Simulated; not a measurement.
# CCl2H2, r2SCAN: a self-consistent calculation at fixed positions

Program: an electronic-structure code (development build), plane waves with its own PAW datasets. The system is an isolated atom, molecule or cluster in a periodic box.

## Input

Lengths are in Å, energies in eV and positions fractional. Keys for the starting density, mixing and convergence are left out.

```yaml
crystal:
  lattice:
    - [9.988362, 0.0, 0.0]
    - [0.0, 9.668945, 0.0]
    - [0.0, 0.0, 10.762716]
  atoms:
    - { symbol: C, position: [0.528121119, 0.496521368, 0.477567135] }
    - { symbol: Cl, position: [0.437003837, 0.538941986, 0.623220289] }
    - { symbol: H, position: [0.594010207, 0.421460675, 0.498672185] }
    - { symbol: Cl, position: [0.405989793, 0.419401798, 0.376779711] }
    - { symbol: H, position: [0.575686772, 0.580598202, 0.441238748] }
kpoints:
  mp_grid: { grid: [1, 1, 1], shift: [0.0, 0.0, 0.0] }
magnetization:
  spin_polarized: false
scf:
  occupations: { method: fermi_dirac }
  lower_state_search: "off"
hamiltonian:
  pseudopotentials: { kind: paw }
  xc: r2scan
basis:
  ecutwfc: 500
```

## Result

- Free energy: -2451.5374 eV per cell, -490.3075 eV per atom (its zero depends on the PAW datasets)
- Energy extrapolated to zero smearing: -2451.5374 eV per cell
- Valence electrons: 20
- k-points at the start of the run: 1
- Spin: not polarised

Electrons near each atom are the smooth valence density's integral over a sphere (radii in Å: C 1.06, Cl 1.28, H 0.66). The spheres may overlap, only waves up to 11 Å⁻¹ are summed, and the values aren't ionic charges.

| Atom | Electrons |
|---|---|
| C 1 | 4.42 |
| Cl 2 | 6.26 |
| H 3 | 1.00 |
| Cl 4 | 6.32 |
| H 5 | 0.97 |

Long-wave Fourier components of the smooth valence density, as its integral over the cell times exp(-iG·r), in electrons:

| h k l | d, Å | Re | Im |
|---|---|---|---|
| 0 0 1 | 10.763 | -15.0 | -0.82 |
| 1 0 0 | 9.988 | -16.9 | -4.74 |
| 0 1 0 | 9.669 | -17.5 | -1.67 |
| 1 0 1 | 7.321 | 12.2 | 3.19 |
| 1 0 -1 | 7.321 | 13.3 | 2.47 |
| 0 1 1 | 7.193 | 10.2 | 1.52 |
| 0 1 -1 | 7.193 | 16.3 | 0.82 |
| 1 1 0 | 6.947 | 13.8 | 5.12 |
| 1 -1 0 | 6.947 | 15.8 | 2.78 |
| 1 1 1 | 5.837 | -7.84 | -1.67 |
| 1 1 -1 | 5.837 | -13.3 | -4.63 |
| 1 -1 1 | 5.837 | -14.1 | -3.01 |
| 1 -1 -1 | 5.837 | -9.75 | -0.02 |
| 0 0 2 | 5.381 | 4.81 | 1.40 |

This state isn't known to be the ground state.
